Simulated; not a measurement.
# Ni2In2, PBE: a self-consistent calculation at fixed positions

Program: an electronic-structure code (development build), plane waves with its own PAW datasets. The cell is a known structure type with other elements put in, at an estimated volume. It was generated, and needn't be a real material.

## Input

Lengths are in Å, energies in eV and positions fractional. Keys for the starting density, mixing and convergence are left out.

```yaml
crystal:
  lattice:
    - [1.78359, 3.089268, 0.0]
    - [-1.78359, 3.089268, 0.0]
    - [0.0, -2.059512, 7.416767]
  atoms:
    - { symbol: Ni, position: [0.6155, 0.6155, 0.8465] }
    - { symbol: In, position: [0.0, 0.0, 0.0] }
    - { symbol: Ni, position: [0.83, 0.83, 0.49] }
    - { symbol: In, position: [0.1122, 0.1122, 0.3366] }
kpoints:
  mp_grid: { grid: [6, 6, 3], shift: [0.5, 0.5, 0.0] }
magnetization:
  spin_polarized: false
scf:
  occupations: { method: fermi_dirac }
  lower_state_search: "off"
hamiltonian:
  pseudopotentials: { kind: paw }
  xc: pbe
basis:
  ecutwfc: 420
```

## Result

- Free energy: -22871.4074 eV per cell, -5717.8518 eV per atom (its zero depends on the PAW datasets)
- Energy extrapolated to zero smearing: -22871.3686 eV per cell
- Valence electrons: 62
- k-points at the start of the run: 33
- Spin: not polarised

Electrons near each atom are the smooth valence density's integral over a sphere (radii in Å: Ni 1.38, In 1.40). The spheres may overlap, only waves up to 11 Å⁻¹ are summed, and the values aren't ionic charges.

| Atom | Electrons |
|---|---|
| Ni 1 | 17.66 |
| In 2 | 11.85 |
| Ni 3 | 17.66 |
| In 4 | 11.86 |

Long-wave Fourier components of the smooth valence density, as the integral over the cell of the density times exp(-iG·r), in electrons:

| h k l | d, Å | Re | Im |
|---|---|---|---|
| 0 0 1 | 7.417 | -1.68 | 2.97 |
| 0 0 2 | 3.708 | 14.4 | 23.8 |
| 0 1 0 | 3.060 | 9.86 | 16.2 |
| 1 1 -1 | 3.060 | 9.86 | -16.2 |
| 1 0 0 | 3.060 | 9.86 | 16.2 |
| 0 1 -1 | 2.977 | 2.94 | 9.45 |
| 1 1 0 | 2.977 | 2.94 | -9.45 |
| 1 0 -1 | 2.977 | 2.94 | 9.45 |
| 0 1 1 | 2.701 | -17.6 | -16.8 |
| 1 0 1 | 2.701 | -17.6 | -16.8 |
| 1 1 -2 | 2.701 | -17.6 | 16.8 |
| 0 1 -2 | 2.538 | 18.8 | 13.6 |
| 1 1 1 | 2.538 | 18.8 | -13.6 |
| 1 0 -2 | 2.538 | 18.8 | 13.6 |

This state isn't known to be the ground state. Spin polarisation was switched off, and a magnetic state may lie much lower.
